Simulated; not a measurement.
# TmS2Rb, r2SCAN: a self-consistent calculation at fixed positions

Program: an electronic-structure code (development build), plane waves with its own PAW datasets. The cell is a known structure type with other elements put in, at an estimated volume. It was generated, and needn't be a real material.

## Input

Lengths are in Å, energies in eV and positions fractional. Keys for the starting density, mixing and convergence are left out.

```yaml
crystal:
  lattice:
    - [2.00734287, 3.47681259, 0.0]
    - [-2.00734287, 3.47681259, 0.0]
    - [0.0, -2.31787473, 7.61727013]
  atoms:
    - { symbol: Tm, position: [0.5, 0.5, 0.5] }
    - { symbol: S, position: [0.2308, 0.2308, 0.6924] }
    - { symbol: S, position: [0.7692, 0.7692, 0.3076] }
    - { symbol: Rb, position: [0.0, 0.0, 0.0] }
kpoints:
  mp_grid: { grid: [5, 5, 3], shift: [0.5, 0.5, 0.5] }
magnetization:
  spin_polarized: false
scf:
  occupations: { method: cold, width: 0.0122 }
  lower_state_search: standard
hamiltonian:
  pseudopotentials: { kind: paw }
  xc: r2scan
basis:
  ecutwfc: 500
```

## Result

- Free energy: -18018.9811 eV per cell, -4504.7453 eV per atom (its zero depends on the PAW datasets)
- Energy extrapolated to zero smearing: -18018.9810 eV per cell
- Valence electrons: 44
- k-points at the start of the run: 24
- Spin: not polarised

Electrons near each atom are the smooth valence density's integral over a sphere (radii in Å: Tm 1.40, S 1.32, Rb 1.40). The spheres may overlap, only waves up to 11 Å⁻¹ are summed, and the values aren't ionic charges.

| Atom | Electrons |
|---|---|
| Tm 1 | 20.75 |
| S 2 | 5.37 |
| S 3 | 5.37 |
| Rb 4 | 7.50 |

Long-wave Fourier components of the smooth valence density, as its integral over the cell times exp(-iG·r), in electrons:

| h k l | d, Å | Re | Im |
|---|---|---|---|
| 0 0 1 | 7.617 | -17.4 | 0.00 |
| 0 0 2 | 3.809 | 17.3 | 0.00 |
| 0 1 0 | 3.437 | -11.1 | 0.00 |
| 1 1 -1 | 3.437 | -11.1 | 0.00 |
| 1 0 0 | 3.437 | -11.1 | 0.00 |
| 0 1 -1 | 3.326 | 15.2 | 0.00 |
| 1 1 0 | 3.326 | 15.2 | 0.00 |
| 1 0 -1 | 3.326 | 15.2 | 0.00 |
| 0 1 1 | 2.970 | 24.4 | 0.00 |
| 1 1 -2 | 2.970 | 24.5 | 0.00 |
| 1 0 1 | 2.970 | 24.4 | 0.00 |
| 0 1 -2 | 2.767 | -8.65 | 0.00 |
| 1 1 1 | 2.767 | -8.65 | 0.00 |
| 1 0 -2 | 2.767 | -8.65 | 0.00 |

This state isn't known to be the ground state.
